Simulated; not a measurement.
# Rb2SeBr6, r2SCAN: a self-consistent calculation at fixed positions

Program: an electronic-structure code (development build), plane waves with its own PAW datasets. The cell is a known structure type with other elements put in, then strained and with its atoms displaced. It was generated, and needn't be a real material.

## Input

Lengths are in Å, energies in eV and positions fractional. Keys for the starting density, mixing and convergence are left out.

```yaml
crystal:
  lattice:
    - [0.008252, 5.218733, 5.12999]
    - [5.37039, -0.109649, 5.24789]
    - [5.288495, 5.254739, -0.027754]
  atoms:
    - { symbol: Rb, position: [0.238889, 0.266966, 0.243142] }
    - { symbol: Rb, position: [0.749132, 0.747637, 0.75352] }
    - { symbol: Se, position: [0.004611, 0.000224, 0.006468] }
    - { symbol: Br, position: [0.751137, 0.241355, 0.245719] }
    - { symbol: Br, position: [0.252074, 0.747145, 0.232984] }
    - { symbol: Br, position: [0.241305, 0.762095, 0.762857] }
    - { symbol: Br, position: [0.761763, 0.248228, 0.751599] }
    - { symbol: Br, position: [0.235335, 0.242924, 0.764566] }
    - { symbol: Br, position: [0.753711, 0.758804, 0.228547] }
kpoints:
  mp_grid: { grid: [3, 3, 3], shift: [0.0, 0.0, 0.5] }
magnetization:
  spin_polarized: false
scf:
  occupations: { method: gaussian, width: 0.0241 }
  lower_state_search: "off"
hamiltonian:
  pseudopotentials: { kind: paw }
  xc: r2scan
basis:
  ecutwfc: 500
```

## Result

- Free energy: -28800.5556 eV per cell, -3200.0617 eV per atom (its zero depends on the PAW datasets)
- Energy extrapolated to zero smearing: -28800.5556 eV per cell
- Valence electrons: 76
- k-points at the start of the run: 14
- Spin: not polarised

Electrons near each atom are the smooth valence density's integral over a sphere (radii in Å: Rb 1.40, Se 1.40, Br 1.40). The spheres may overlap, only waves up to 11 Å⁻¹ are summed, and the values aren't ionic charges.

| Atom | Electrons |
|---|---|
| Rb 1 | 7.44 |
| Rb 2 | 7.44 |
| Se 3 | 14.81 |
| Br 4 | 6.07 |
| Br 5 | 6.07 |
| Br 6 | 6.07 |
| Br 7 | 6.05 |
| Br 8 | 6.10 |
| Br 9 | 6.07 |

Long-wave Fourier components of the smooth valence density, as its integral over the cell times exp(-iG·r), in electrons:

| h k l | d, Å | Re | Im |
|---|---|---|---|
| 0 1 0 | 6.208 | 14.6 | 0.01 |
| 0 0 1 | 6.081 | 17.1 | -0.50 |
| 1 1 1 | 6.037 | 16.0 | -0.89 |
| 1 0 0 | 6.024 | 15.9 | -0.30 |
| 0 1 1 | 5.324 | 10.9 | 1.14 |
| 1 0 1 | 5.290 | 10.9 | -1.09 |
| 1 1 0 | 5.201 | 10.8 | -0.78 |
| 1 -1 0 | 3.778 | 14.4 | 1.06 |
| 0 1 -1 | 3.761 | 14.5 | 0.49 |
| 1 2 1 | 3.752 | 14.4 | -1.23 |
| 1 1 2 | 3.728 | 14.4 | -0.85 |
| 1 0 -1 | 3.689 | 14.4 | -0.78 |
| 2 1 1 | 3.658 | 14.3 | -1.18 |
| 0 2 1 | 3.237 | 10.2 | -0.51 |

This state isn't known to be the ground state.
